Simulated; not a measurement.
# Yb4Rh4In4, LDA: a self-consistent calculation at fixed positions

Program: an electronic-structure code (development build), plane waves with its own PAW datasets. The cell matches entry 1534750 of the Crystallography Open Database, at 1.011 times its volume per atom.

## Input

Lengths are in Å, energies in eV and positions fractional. Keys for the starting density, mixing and convergence are left out.

```yaml
crystal:
  lattice:
    - [6.95520743, 0.0, 0.0]
    - [0.0, 4.15666243, 0.0]
    - [0.0, 0.0, 8.52211157]
  symmetry: { detect: false, time_reversal: true }
  atoms:
    - { symbol: Yb, position: [0.03783, 0.25, 0.82389], spin: 1.0 }
    - { symbol: Yb, position: [0.46217, 0.75, 0.32389], spin: 1.0 }
    - { symbol: Yb, position: [0.53783, 0.25, 0.67611], spin: 1.0 }
    - { symbol: Yb, position: [0.96217, 0.75, 0.17611], spin: 1.0 }
    - { symbol: Rh, position: [0.747, 0.25, 0.36568], spin: 1.0 }
    - { symbol: Rh, position: [0.753, 0.75, 0.86568], spin: 1.0 }
    - { symbol: Rh, position: [0.247, 0.25, 0.13432], spin: 1.0 }
    - { symbol: Rh, position: [0.253, 0.75, 0.63432], spin: 1.0 }
    - { symbol: In, position: [0.1425, 0.25, 0.441] }
    - { symbol: In, position: [0.3575, 0.75, 0.941] }
    - { symbol: In, position: [0.6425, 0.25, 0.059] }
    - { symbol: In, position: [0.8575, 0.75, 0.559] }
kpoints:
  mp_grid: { grid: [3, 4, 2], shift: [0.0, 0.0, 0.0] }
magnetization:
  spin_polarized: true
scf:
  occupations: { method: fermi_dirac }
  lower_state_search: "off"
hamiltonian:
  pseudopotentials: { kind: paw }
  xc: lda
basis:
  ecutwfc: 420
```

## Result

- Free energy: -101193.9421 eV per cell, -8432.8285 eV per atom (its zero depends on the PAW datasets)
- Energy extrapolated to zero smearing: -101193.6427 eV per cell
- Valence electrons: 216
- k-points at the start of the run: 14
- Spin: collinear, with every site's spin moment under 0.01 μB

Electrons near each atom are the smooth valence density's integral over a sphere (radii in Å: Yb 1.40, Rh 1.40, In 1.40). The spheres may overlap, only waves up to 11 Å⁻¹ are summed, and the values aren't ionic charges.

| Atom | Electrons |
|---|---|
| Yb 1 | 22.11 |
| Yb 2 | 22.11 |
| Yb 3 | 22.11 |
| Yb 4 | 22.11 |
| Rh 5 | 16.33 |
| Rh 6 | 16.33 |
| Rh 7 | 16.33 |
| Rh 8 | 16.33 |
| In 9 | 11.67 |
| In 10 | 11.67 |
| In 11 | 11.67 |
| In 12 | 11.67 |

Long-wave Fourier components of the smooth valence density, as its integral over the cell times exp(-iG·r), in electrons:

| h k l | d, Å | Re | Im |
|---|---|---|---|
| 1 0 1 | 5.388 | 12.1 | 0.00 |
| 1 0 -1 | 5.388 | 12.1 | 0.00 |
| 0 0 2 | 4.261 | -24.3 | 0.00 |
| 0 1 1 | 3.736 | 15.2 | 0.00 |
| 0 1 -1 | 3.736 | -15.2 | 0.00 |
| 1 0 2 | 3.633 | -16.9 | 0.00 |
| 1 0 -2 | 3.633 | 16.9 | 0.00 |
| 2 0 0 | 3.478 | 7.64 | 0.00 |
| 1 1 1 | 3.291 | -14.2 | 0.00 |
| 1 1 -1 | 3.291 | -14.2 | 0.00 |
| 1 -1 1 | 3.291 | 14.2 | 0.00 |
| 1 -1 -1 | 3.291 | 14.2 | 0.00 |
| 2 0 1 | 3.220 | 15.4 | 0.00 |
| 2 0 -1 | 3.220 | -15.4 | 0.00 |

This state isn't known to be the ground state.
